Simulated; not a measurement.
# Br6Zr2Cs2, Hartree-Fock: a self-consistent calculation at fixed positions

Program: an electronic-structure code (development build), plane waves with its own PAW datasets. The cell is a known structure type with other elements put in, at an estimated volume. It was generated, and needn't be a real material.

## Input

Lengths are in Å, energies in eV and positions fractional. Keys for the starting density, mixing and convergence are left out.

```yaml
crystal:
  lattice:
    - [3.796174, 6.575166, 0.0]
    - [-3.796174, 6.575166, 0.0]
    - [0.0, 0.0, 6.304149]
  atoms:
    - { symbol: Br, position: [0.163, 0.163, 0.25] }
    - { symbol: Br, position: [0.837, 0.326, 0.75] }
    - { symbol: Br, position: [0.674, 0.163, 0.25] }
    - { symbol: Br, position: [0.837, 0.837, 0.75] }
    - { symbol: Br, position: [0.163, 0.674, 0.25] }
    - { symbol: Br, position: [0.326, 0.837, 0.75] }
    - { symbol: Zr, position: [0.0, 0.0, 0.0] }
    - { symbol: Zr, position: [0.0, 0.0, 0.5] }
    - { symbol: Cs, position: [0.3333, 0.3334, 0.75] }
    - { symbol: Cs, position: [0.6666, 0.6667, 0.25] }
kpoints:
  mp_grid: { grid: [2, 2, 2], shift: [0, 0, 0] }
magnetization:
  spin_polarized: false
scf:
  occupations: { method: methfessel_paxton, width: 0.2325 }
hamiltonian:
  pseudopotentials: { kind: paw }
  xc: hf
basis:
  ecutwfc: 420
```

## Result

The hybrid ran on the mesh above. Its free energy and density were then corrected to a 3×3×3 mesh, by adding the change that a PBE run showed between the two meshes.

- Free energy: -35962.1559 eV per cell, -3596.2156 eV per atom (its zero depends on the PAW datasets)
- Valence electrons: 84
- k-points at the start of the run: 6
- Spin: not polarised

Electrons near each atom are the smooth valence density's integral over a sphere (radii in Å: Br 1.40, Zr 1.40, Cs 1.40). The spheres may overlap, only waves up to 11 Å⁻¹ are summed, and the values aren't ionic charges.

| Atom | Electrons |
|---|---|
| Br 1 | 6.30 |
| Br 2 | 6.30 |
| Br 3 | 6.30 |
| Br 4 | 6.30 |
| Br 5 | 6.30 |
| Br 6 | 6.30 |
| Zr 7 | 10.07 |
| Zr 8 | 10.07 |
| Cs 9 | 6.67 |
| Cs 10 | 6.67 |

Long-wave Fourier components of the smooth valence density, as its integral over the cell times exp(-iG·r), in electrons:

| h k l | d, Å | Re | Im |
|---|---|---|---|
| 0 1 0 | 6.575 | 20.0 | 0.00 |
| 1 0 0 | 6.575 | 20.0 | 0.00 |
| 1 1 0 | 6.575 | 20.0 | 0.00 |
| 0 1 1 | 4.551 | 1.20 | 0.00 |
| 0 1 -1 | 4.551 | -1.20 | 0.00 |
| 1 0 1 | 4.551 | 1.20 | 0.00 |
| 1 0 -1 | 4.551 | -1.20 | 0.00 |
| 1 1 1 | 4.551 | -1.13 | 0.00 |
| 1 1 -1 | 4.551 | 1.13 | 0.00 |
| 1 -1 0 | 3.796 | 15.5 | 0.01 |
| 1 2 0 | 3.796 | 15.4 | 0.00 |
| 2 1 0 | 3.796 | 15.4 | 0.00 |
| 0 2 0 | 3.288 | -0.34 | 0.00 |
| 2 0 0 | 3.288 | -0.34 | 0.00 |

This state isn't known to be the ground state.
